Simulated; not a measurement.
# PdO2, LDA with spin-orbit coupling: a self-consistent calculation at fixed positions

Program: an electronic-structure code (development build), plane waves with its own PAW datasets. The cell is a crystal's, with a point defect. It was generated, and needn't be a real material.

## Input

Lengths are in Å, energies in eV and positions fractional. Keys for the starting density, mixing and convergence are left out.

```yaml
crystal:
  lattice:
    - [1.302701, 2.43187, -0.121758]
    - [-1.442193, 2.512405, -0.083838]
    - [-0.032942, -1.896759, 6.067344]
  atoms:
    - { symbol: Pd, position: [0.957059, 0.035692, 0.009961], spin: 1, spin_axis: [-0.00518, -0.29837, 0.95444] }
    - { symbol: O, position: [0.151036, 0.092365, 0.363952] }
    - { symbol: O, position: [0.933262, 0.832196, 0.674621] }
kpoints:
  mp_grid: { grid: [8, 7, 3], shift: [0.5, 0.0, 0.5] }
magnetization:
  noncollinear: true
  spin_orbit: true
scf:
  occupations: { method: fermi_dirac }
hamiltonian:
  pseudopotentials: { kind: paw_fr }
  xc: lda
basis:
  ecutwfc: 420
```

## Result

- Free energy: -7948.4970 eV per cell, -2649.4990 eV per atom (its zero depends on the PAW datasets)
- Energy extrapolated to zero smearing: -7948.4689 eV per cell
- Valence electrons: 30
- k-points at the start of the run: 168
- Spin: spinor wavefunctions
- Total spin moment of the cell: about (-1.5, 2.4, 0.2) μB

Electrons near each atom are the smooth valence density's integral over a sphere (radii in Å: Pd 1.40, O 0.95). The spheres may overlap, only waves up to 11 Å⁻¹ are summed, and the values aren't ionic charges. The spin moments are the program's own, under a smooth weight round each atom that overlaps its neighbours', so an atom can show some of a neighbour's spin and they needn't add up to the total.

| Atom | Electrons | Spin moment (x, y, z), μB |
|---|---|---|
| Pd 1 | 17.21 | -0.15, 0.24, 0.02 |
| O 2 | 5.14 | -0.66, 1.09, 0.08 |
| O 3 | 5.18 | -0.66, 1.02, 0.06 |

Long-wave Fourier components of the smooth valence density, as the integral over the cell of the density times exp(-iG·r), in electrons:

| h k l | d, Å | Re | Im |
|---|---|---|---|
| 0 0 1 | 5.981 | 9.64 | -0.24 |
| 0 0 2 | 2.991 | 8.40 | -0.69 |
| 1 1 -1 | 2.468 | 15.2 | 1.56 |
| 0 1 0 | 2.430 | 13.9 | -0.94 |
| 0 1 -1 | 2.379 | 10.5 | -0.94 |
| 1 1 0 | 2.325 | 9.46 | 0.40 |
| 1 0 -1 | 2.299 | 8.96 | 2.79 |
| 1 0 0 | 2.298 | 13.5 | 0.98 |
| 1 1 -2 | 2.240 | 2.42 | 0.13 |
| 0 1 1 | 2.142 | 1.72 | -3.00 |
| 0 1 -2 | 2.041 | 2.74 | -3.26 |
| 1 0 -2 | 2.020 | 1.89 | 2.98 |
| 1 0 1 | 2.018 | 2.20 | 3.62 |
| 0 0 3 | 1.994 | 12.5 | -3.34 |

This state isn't known to be the ground state.
